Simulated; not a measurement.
# Ce3Tl, PBE +U: a self-consistent calculation at fixed positions

Program: an electronic-structure code (development build), plane waves with its own PAW datasets. The cell is strained, with displaced atoms. It was generated, and needn't be a real material.

## Input

Lengths are in Å, energies in eV and positions fractional. Keys for the starting density, mixing and convergence are left out.

```yaml
crystal:
  lattice:
    - [4.990436, 0.01859, 0.003364]
    - [0.01859, 4.881556, 0.140685]
    - [0.003364, 0.140685, 4.767891]
  atoms:
    - { symbol: Ce, position: [0.991271, 0.503252, 0.507147] }
    - { symbol: Ce, position: [0.489765, 0.013186, 0.496671] }
    - { symbol: Ce, position: [0.490536, 0.487254, 0.946506] }
    - { symbol: Tl, position: [0.007565, 0.001112, 0.989994] }
kpoints:
  mp_grid: { grid: [4, 4, 4], shift: [0.0, 0.5, 0.5] }
magnetization:
  spin_polarized: true
scf:
  occupations: { method: fermi_dirac, width: 0.0135 }
hamiltonian:
  pseudopotentials: { kind: paw }
  xc: pbe
  hubbard:
    projectors: all-electron-ortho-atomic
    sites: [{ species: Ce, l: f, u_eff: 5.82 }]
basis:
  ecutwfc: 420
```

## Result

- Free energy: -31169.1275 eV per cell, -7792.2819 eV per atom (its zero depends on the PAW datasets)
- Energy extrapolated to zero smearing: -31169.1260 eV per cell
- Valence electrons: 49
- k-points at the start of the run: 32
- Spin: collinear
- Total spin moment of the cell: about 3.7 μB

Electrons near each atom are the smooth valence density's integral over a sphere (radii in Å: Ce 1.40, Tl 1.40). The spheres may overlap, only waves up to 11 Å⁻¹ are summed, and the values aren't ionic charges. The spin moments are the program's own, from other spheres that don't overlap.

| Atom | Electrons | Spin moment, μB |
|---|---|---|
| Ce 1 | 9.47 | 1.12 |
| Ce 2 | 9.47 | 1.10 |
| Ce 3 | 9.49 | 1.11 |
| Tl 4 | 11.45 | -0.02 |

Long-wave Fourier components of the smooth valence density, as the integral over the cell of the density times exp(-iG·r), in electrons:

| h k l | d, Å | Re | Im |
|---|---|---|---|
| 1 0 0 | 4.990 | 1.97 | -1.06 |
| 0 1 0 | 4.875 | 1.98 | -1.22 |
| 0 0 1 | 4.762 | 1.53 | 3.45 |
| 0 1 1 | 3.510 | 2.82 | -1.90 |
| 1 1 0 | 3.500 | 2.29 | 0.27 |
| 1 -1 0 | 3.474 | 2.43 | -1.70 |
| 1 0 1 | 3.447 | 2.77 | -1.62 |
| 1 0 -1 | 3.443 | 2.54 | 0.35 |
| 0 1 -1 | 3.311 | 2.55 | 1.49 |
| 1 1 1 | 2.880 | 18.8 | 1.96 |
| 1 -1 -1 | 2.863 | 18.7 | -1.11 |
| 1 1 -1 | 2.765 | 17.8 | -1.34 |
| 1 -1 1 | 2.754 | 17.6 | 2.12 |
| 2 0 0 | 2.495 | 14.7 | 0.60 |

This state isn't known to be the ground state. An open f shell has many self-consistent states, and a run often ends in a higher one.
